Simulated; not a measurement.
# Si8Y4Ir4, PBE: a self-consistent calculation at fixed positions

Program: an electronic-structure code (development build), plane waves with its own PAW datasets. The cell is a known structure type with other elements put in, at an estimated volume. It was generated, and needn't be a real material.

## Input

Lengths are in Å, energies in eV and positions fractional. Keys for the starting density, mixing and convergence are left out.

```yaml
crystal:
  lattice:
    - [0.0, 0.0, 8.71097693]
    - [4.1380585, 0.0, 0.0]
    - [2.06902925, 7.79009725, -4.35548847]
  atoms:
    - { symbol: Si, position: [0.588, 0.412, 0.176] }
    - { symbol: Si, position: [0.412, 0.588, 0.824] }
    - { symbol: "Y", position: [0.7171, 0.7829, 0.4342] }
    - { symbol: "Y", position: [0.2829, 0.2171, 0.5658] }
    - { symbol: Si, position: [0.6412, 0.2064, 0.5872] }
    - { symbol: Si, position: [0.054, 0.7936, 0.4128] }
    - { symbol: Si, position: [0.3588, 0.7936, 0.4128] }
    - { symbol: Si, position: [0.946, 0.2064, 0.5872] }
    - { symbol: Ir, position: [0.3905, 0.3566, 0.2868] }
    - { symbol: Ir, position: [0.1037, 0.6434, 0.7132] }
    - { symbol: Ir, position: [0.6095, 0.6434, 0.7132] }
    - { symbol: Ir, position: [0.8963, 0.3566, 0.2868] }
    - { symbol: Si, position: [0.0707, 0.4293, 0.1414] }
    - { symbol: Si, position: [0.9293, 0.5707, 0.8586] }
    - { symbol: "Y", position: [0.268, 0.0, 0.0] }
    - { symbol: "Y", position: [0.732, 0.0, 0.0] }
kpoints:
  mp_grid: { grid: [3, 5, 3], shift: [0.0, 0.0, 0.5] }
magnetization:
  spin_polarized: false
scf:
  occupations: { method: fermi_dirac }
hamiltonian:
  pseudopotentials: { kind: paw }
  xc: pbe
basis:
  ecutwfc: 420
```

## Result

- Free energy: -68236.4453 eV per cell, -4264.7778 eV per atom (its zero depends on the PAW datasets)
- Energy extrapolated to zero smearing: -68236.3474 eV per cell
- Valence electrons: 144
- k-points at the start of the run: 16
- Spin: not polarised

Electrons near each atom are the smooth valence density's integral over a sphere (radii in Å: Si 1.40, Y 1.40, Ir 1.40). The spheres may overlap, only waves up to 11 Å⁻¹ are summed, and the values aren't ionic charges.

| Atom | Electrons |
|---|---|
| Si 1 | 3.67 |
| Si 2 | 3.67 |
| Y 3 | 9.19 |
| Y 4 | 9.19 |
| Si 5 | 3.75 |
| Si 6 | 3.75 |
| Si 7 | 3.75 |
| Si 8 | 3.75 |
| Ir 9 | 16.34 |
| Ir 10 | 16.34 |
| Ir 11 | 16.34 |
| Ir 12 | 16.34 |
| Si 13 | 3.62 |
| Si 14 | 3.62 |
| Y 15 | 8.84 |
| Y 16 | 8.84 |

Long-wave Fourier components of the smooth valence density, as its integral over the cell times exp(-iG·r), in electrons:

| h k l | d, Å | Re | Im |
|---|---|---|---|
| 0 0 1 | 7.790 | -16.9 | 0.00 |
| 1 0 0 | 7.603 | -3.03 | 0.00 |
| 1 0 -1 | 7.603 | -3.03 | 0.00 |
| 1 0 1 | 4.461 | 3.92 | 0.00 |
| 1 0 -2 | 4.461 | 3.92 | 0.00 |
| 2 0 -1 | 4.356 | -45.9 | 0.00 |
| 0 1 0 | 3.999 | -19.2 | 0.00 |
| 0 1 1 | 3.999 | -19.2 | 0.00 |
| 0 0 2 | 3.895 | -20.6 | 0.00 |
| 2 0 0 | 3.802 | -8.22 | 0.00 |
| 2 0 -2 | 3.802 | -8.22 | 0.00 |
| 1 1 0 | 3.738 | -11.6 | 0.00 |
| 1 -1 -1 | 3.738 | -11.6 | 0.00 |
| 1 1 1 | 3.370 | 6.41 | 0.00 |

This state isn't known to be the ground state.
